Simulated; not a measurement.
# Fe2Cl4, HSE06: a self-consistent calculation at fixed positions

Program: an electronic-structure code (development build), plane waves with its own PAW datasets. The cell is a known structure type with other elements put in, at an estimated volume. It was generated, and needn't be a real material.

## Input

Lengths are in Å, energies in eV and positions fractional. Keys for the starting density, mixing and convergence are left out.

```yaml
crystal:
  lattice:
    - [6.016792, 0.0, 0.0]
    - [0.0, 6.671448, 0.0]
    - [0.0, 0.0, 3.512985]
  atoms:
    - { symbol: Fe, position: [0.0, 0.0, 0.0], spin: 4.0 }
    - { symbol: Fe, position: [0.5, 0.5, 0.5], spin: -4.0 }
    - { symbol: Cl, position: [0.278, 0.362, 0.0] }
    - { symbol: Cl, position: [0.722, 0.638, 0.0] }
    - { symbol: Cl, position: [0.778, 0.138, 0.5] }
    - { symbol: Cl, position: [0.222, 0.862, 0.5] }
kpoints:
  mp_grid: { grid: [3, 3, 5], shift: [0, 0, 0] }
magnetization:
  spin_polarized: true
scf:
  occupations: { method: fermi_dirac }
hamiltonian:
  pseudopotentials: { kind: paw }
  xc: hse06
basis:
  ecutwfc: 420
```

## Result

- Free energy: -13285.6969 eV per cell, -2214.2828 eV per atom (its zero depends on the PAW datasets)
- Energy extrapolated to zero smearing: -13285.6969 eV per cell
- Valence electrons: 60
- k-points at the start of the run: 15
- Spin: collinear
- Total spin moment of the cell: about 0.0 μB

Electrons near each atom are the smooth valence density's integral over a sphere (radii in Å: Fe 1.40, Cl 1.28). The spheres may overlap, only waves up to 11 Å⁻¹ are summed, and the values aren't ionic charges. The spin moments are the program's own, from other spheres that don't overlap.

| Atom | Electrons | Spin moment, μB |
|---|---|---|
| Fe 1 | 15.02 | 3.58 |
| Fe 2 | 15.02 | -3.58 |
| Cl 3 | 6.29 | -0.05 |
| Cl 4 | 6.29 | -0.05 |
| Cl 5 | 6.29 | 0.05 |
| Cl 6 | 6.29 | 0.05 |

Long-wave Fourier components of the smooth valence density, as the integral over the cell of the density times exp(-iG·r), in electrons:

| h k l | d, Å | Re | Im |
|---|---|---|---|
| 1 1 0 | 4.468 | 28.8 | 0.00 |
| 1 -1 0 | 4.468 | 28.8 | 0.00 |
| 0 2 0 | 3.336 | 21.3 | 0.00 |
| 0 1 1 | 3.108 | 13.2 | 0.00 |
| 0 1 -1 | 3.108 | 13.2 | 0.00 |
| 1 0 1 | 3.034 | 20.0 | 0.00 |
| 1 0 -1 | 3.034 | 20.0 | 0.00 |
| 2 0 0 | 3.008 | 9.54 | 0.00 |
| 1 2 0 | 2.917 | 13.0 | 0.00 |
| 1 -2 0 | 2.917 | -13.0 | 0.00 |
| 1 1 1 | 2.762 | -9.29 | 0.00 |
| 1 1 -1 | 2.762 | -9.29 | 0.00 |
| 1 -1 1 | 2.762 | 9.29 | 0.00 |
| 1 -1 -1 | 2.762 | 9.29 | 0.00 |

This state isn't known to be the ground state.
